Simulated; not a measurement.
# Fe2Ti2O6, PBE +U: a self-consistent calculation at fixed positions

Program: an electronic-structure code (development build), plane waves with its own PAW datasets. The cell matches entry 9000909 of the Crystallography Open Database, at 0.992 times its volume per atom.

## Input

Lengths are in Å, energies in eV and positions fractional. Keys for the starting density, mixing and convergence are left out.

```yaml
crystal:
  lattice:
    - [2.55713444, 1.47636616, 4.71633727]
    - [-2.55713444, 1.47636616, 4.71633727]
    - [0.0, -2.95272234, 4.71633727]
  atoms:
    - { symbol: Fe, position: [0.35689, 0.35689, 0.35689] }
    - { symbol: Fe, position: [0.64311, 0.64311, 0.64311] }
    - { symbol: Ti, position: [0.14722, 0.14722, 0.14722] }
    - { symbol: Ti, position: [0.85278, 0.85278, 0.85278] }
    - { symbol: O, position: [0.56415, 0.95076, 0.21997] }
    - { symbol: O, position: [0.21997, 0.56415, 0.95076] }
    - { symbol: O, position: [0.95076, 0.21997, 0.56415] }
    - { symbol: O, position: [0.43585, 0.04924, 0.78003] }
    - { symbol: O, position: [0.78003, 0.43585, 0.04924] }
    - { symbol: O, position: [0.04924, 0.78003, 0.43585] }
kpoints:
  mp_grid: { grid: [4, 4, 4], shift: [0.5, 0.5, 0.5] }
magnetization:
  spin_polarized: true
scf:
  occupations: { method: fermi_dirac }
hamiltonian:
  pseudopotentials: { kind: paw }
  xc: pbe
  hubbard:
    projectors: all-electron-ortho-atomic
    sites:
      - { species: Fe, l: d, u: 3.85, j: 0.85 }
      - { species: Ti, l: d, u: 6.86, j: 0.58 }
basis:
  ecutwfc: 420
```

## Result

- Free energy: -17359.8023 eV per cell, -1735.9802 eV per atom (its zero depends on the PAW datasets)
- Energy extrapolated to zero smearing: -17359.8022 eV per cell
- Valence electrons: 92
- k-points at the start of the run: 32 (the crystal's symmetry wasn't imposed)
- Spin: collinear
- Total spin moment of the cell: about 8.0 μB

Electrons near each atom are the smooth valence density's integral over a sphere (radii in Å: Fe 1.40, Ti 1.40, O 0.95). The spheres may overlap, only waves up to 11 Å⁻¹ are summed, and the values aren't ionic charges. The spin moments are the program's own, from other spheres that don't overlap.

| Atom | Electrons | Spin moment, μB |
|---|---|---|
| Fe 1 | 15.36 | 3.38 |
| Fe 2 | 15.36 | 3.39 |
| Ti 3 | 11.87 | 0.07 |
| Ti 4 | 11.87 | 0.07 |
| O 5 | 5.79 | 0.06 |
| O 6 | 5.78 | 0.04 |
| O 7 | 5.78 | 0.04 |
| O 8 | 5.78 | 0.04 |
| O 9 | 5.79 | 0.06 |
| O 10 | 5.78 | 0.04 |

Long-wave Fourier components of the smooth valence density, as its integral over the cell times exp(-iG·r), in electrons:

| h k l | d, Å | Re | Im |
|---|---|---|---|
| 1 1 1 | 4.716 | 4.14 | -0.01 |
| 0 1 0 | 4.227 | -3.42 | -0.02 |
| 1 0 0 | 4.227 | -3.40 | -0.01 |
| 0 0 1 | 4.227 | -3.43 | 0.04 |
| 1 1 0 | 3.754 | -13.3 | 0.06 |
| 0 1 1 | 3.754 | -13.3 | -0.01 |
| 1 0 1 | 3.754 | -13.3 | -0.06 |
| 1 2 1 | 2.764 | -28.4 | -0.07 |
| 2 1 1 | 2.764 | -28.4 | -0.02 |
| 1 1 2 | 2.764 | -28.4 | 0.06 |
| 0 1 -1 | 2.557 | 21.4 | 0.01 |
| 1 0 -1 | 2.557 | 21.3 | 0.00 |
| 1 -1 0 | 2.557 | 21.3 | -0.01 |
| 2 2 1 | 2.385 | 1.97 | 0.18 |

This state isn't known to be the ground state.
